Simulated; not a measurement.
# CsH, a composed functional: a self-consistent calculation at fixed positions

Program: an electronic-structure code (development build), plane waves with its own PAW datasets. The cell matches entry 9008622 of the Crystallography Open Database, at 0.977 times its volume per atom.

## Input

Lengths are in Å, energies in eV and positions fractional. Keys for the starting density, mixing and convergence are left out.

```yaml
crystal:
  lattice:
    - [0.0, 3.16361, 3.16361]
    - [3.16361, 0.0, 3.16361]
    - [3.16361, 3.16361, 0.0]
  atoms:
    - { symbol: Cs, position: [0.0, 0.0, 0.0] }
    - { symbol: H, position: [0.5, 0.5, 0.5] }
kpoints:
  mp_grid: { grid: [5, 5, 5], shift: [0.0, 0.0, 0.0] }
magnetization:
  spin_polarized: false
scf:
  occupations: { method: fermi_dirac }
  lower_state_search: "off"
hamiltonian:
  pseudopotentials: { kind: paw }
  xc:
    exchange: { pbe: { weight: 1.0, kappa: 0.465, mu: 0.1889 } }
    correlation: lda
basis:
  ecutwfc: 420
```

## Result

- Free energy: -5711.4664 eV per cell, -2855.7332 eV per atom (its zero depends on the PAW datasets)
- Energy extrapolated to zero smearing: -5711.4664 eV per cell
- Valence electrons: 10
- k-points at the start of the run: 10
- Spin: not polarised

Electrons near each atom are the smooth valence density's integral over a sphere (radii in Å: Cs 1.40, H 0.66). The spheres may overlap, only waves up to 11 Å⁻¹ are summed, and the values aren't ionic charges.

| Atom | Electrons |
|---|---|
| Cs 1 | 6.69 |
| H 2 | 0.61 |

Long-wave Fourier components of the smooth valence density, as its integral over the cell times exp(-iG·r), in electrons:

| h k l | d, Å | Re | Im |
|---|---|---|---|
| 0 1 0 | 3.653 | 3.17 | 0.00 |
| 1 0 0 | 3.653 | 3.17 | 0.00 |
| 0 0 1 | 3.653 | 3.17 | 0.00 |
| 1 1 1 | 3.653 | 3.17 | 0.00 |
| 1 1 0 | 3.164 | 4.28 | 0.00 |
| 0 1 1 | 3.164 | 4.28 | 0.00 |
| 1 0 1 | 3.164 | 4.28 | 0.00 |
| 1 -1 0 | 2.237 | 1.76 | 0.00 |
| 0 1 -1 | 2.237 | 1.76 | 0.00 |
| 1 0 -1 | 2.237 | 1.76 | 0.00 |
| 1 2 1 | 2.237 | 1.76 | 0.00 |
| 2 1 1 | 2.237 | 1.76 | 0.00 |
| 1 1 2 | 2.237 | 1.76 | 0.00 |
| 0 2 0 | 1.827 | 0.58 | 0.00 |

This state isn't known to be the ground state.
